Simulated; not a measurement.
# V2Br6Rb2, PBE +U: a self-consistent calculation at fixed positions

Program: an electronic-structure code (development build), plane waves with its own PAW datasets. The cell is a known structure type with other elements put in, at an estimated volume. It was generated, and needn't be a real material.

## Input

Lengths are in Å, energies in eV and positions fractional. Keys for the starting density, mixing and convergence are left out.

```yaml
crystal:
  lattice:
    - [5.3447272, 0.0, 0.0]
    - [0.0, 5.3447272, 0.0]
    - [0.0, 0.0, 10.68945439]
  atoms:
    - { symbol: V, position: [0.0, 0.0, 0.0], spin: 3.0 }
    - { symbol: V, position: [0.0, 0.0, 0.5], spin: -3.0 }
    - { symbol: Br, position: [0.5, 0.0, 0.0] }
    - { symbol: Br, position: [0.5, 0.0, 0.5] }
    - { symbol: Br, position: [0.0, 0.5, 0.0] }
    - { symbol: Br, position: [0.0, 0.5, 0.5] }
    - { symbol: Br, position: [0.0, 0.0, 0.25] }
    - { symbol: Br, position: [0.0, 0.0, 0.75] }
    - { symbol: Rb, position: [0.5, 0.5, 0.25] }
    - { symbol: Rb, position: [0.5, 0.5, 0.75] }
kpoints:
  mp_grid: { grid: [4, 4, 2], shift: [0.5, 0.5, 0.0] }
magnetization:
  spin_polarized: true
scf:
  occupations: { method: fermi_dirac }
hamiltonian:
  pseudopotentials: { kind: paw }
  xc: pbe
  hubbard:
    projectors: all-electron-ortho-atomic
    sites: [{ species: V, l: d, u_eff: 2.65 }]
basis:
  ecutwfc: 420
```

## Result

- Free energy: -29068.3368 eV per cell, -2906.8337 eV per atom (its zero depends on the PAW datasets)
- Energy extrapolated to zero smearing: -29068.3368 eV per cell
- Valence electrons: 86
- k-points at the start of the run: 6
- Spin: collinear
- Total spin moment of the cell: about 0.0 μB

Electrons near each atom are the smooth valence density's integral over a sphere (radii in Å: V 1.40, Br 1.40, Rb 1.40). The spheres may overlap, only waves up to 11 Å⁻¹ are summed, and the values aren't ionic charges. The spin moments are the program's own, from other spheres that don't overlap.

| Atom | Electrons | Spin moment, μB |
|---|---|---|
| V 1 | 11.74 | 2.60 |
| V 2 | 11.74 | -2.60 |
| Br 3 | 6.14 | 0.00 |
| Br 4 | 6.14 | 0.00 |
| Br 5 | 6.14 | 0.00 |
| Br 6 | 6.14 | 0.00 |
| Br 7 | 6.14 | 0.00 |
| Br 8 | 6.14 | 0.00 |
| Rb 9 | 7.43 | 0.00 |
| Rb 10 | 7.43 | 0.00 |

Long-wave Fourier components of the smooth valence density, as its integral over the cell times exp(-iG·r), in electrons:

| h k l | d, Å | Re | Im |
|---|---|---|---|
| 0 1 0 | 5.345 | 19.1 | 0.00 |
| 1 0 0 | 5.345 | 19.1 | 0.00 |
| 0 0 2 | 5.345 | 19.1 | 0.00 |
| 1 1 0 | 3.779 | 21.4 | 0.00 |
| 1 -1 0 | 3.779 | 21.4 | 0.00 |
| 0 1 2 | 3.779 | 21.4 | 0.00 |
| 0 1 -2 | 3.779 | 21.4 | 0.00 |
| 1 0 2 | 3.779 | 21.4 | 0.00 |
| 1 0 -2 | 3.779 | 21.4 | 0.00 |
| 1 1 2 | 3.086 | -9.85 | 0.00 |
| 1 1 -2 | 3.086 | -9.85 | 0.00 |
| 1 -1 2 | 3.086 | -9.85 | 0.00 |
| 1 -1 -2 | 3.086 | -9.85 | 0.00 |
| 0 2 0 | 2.672 | 35.8 | 0.00 |

This state isn't known to be the ground state.
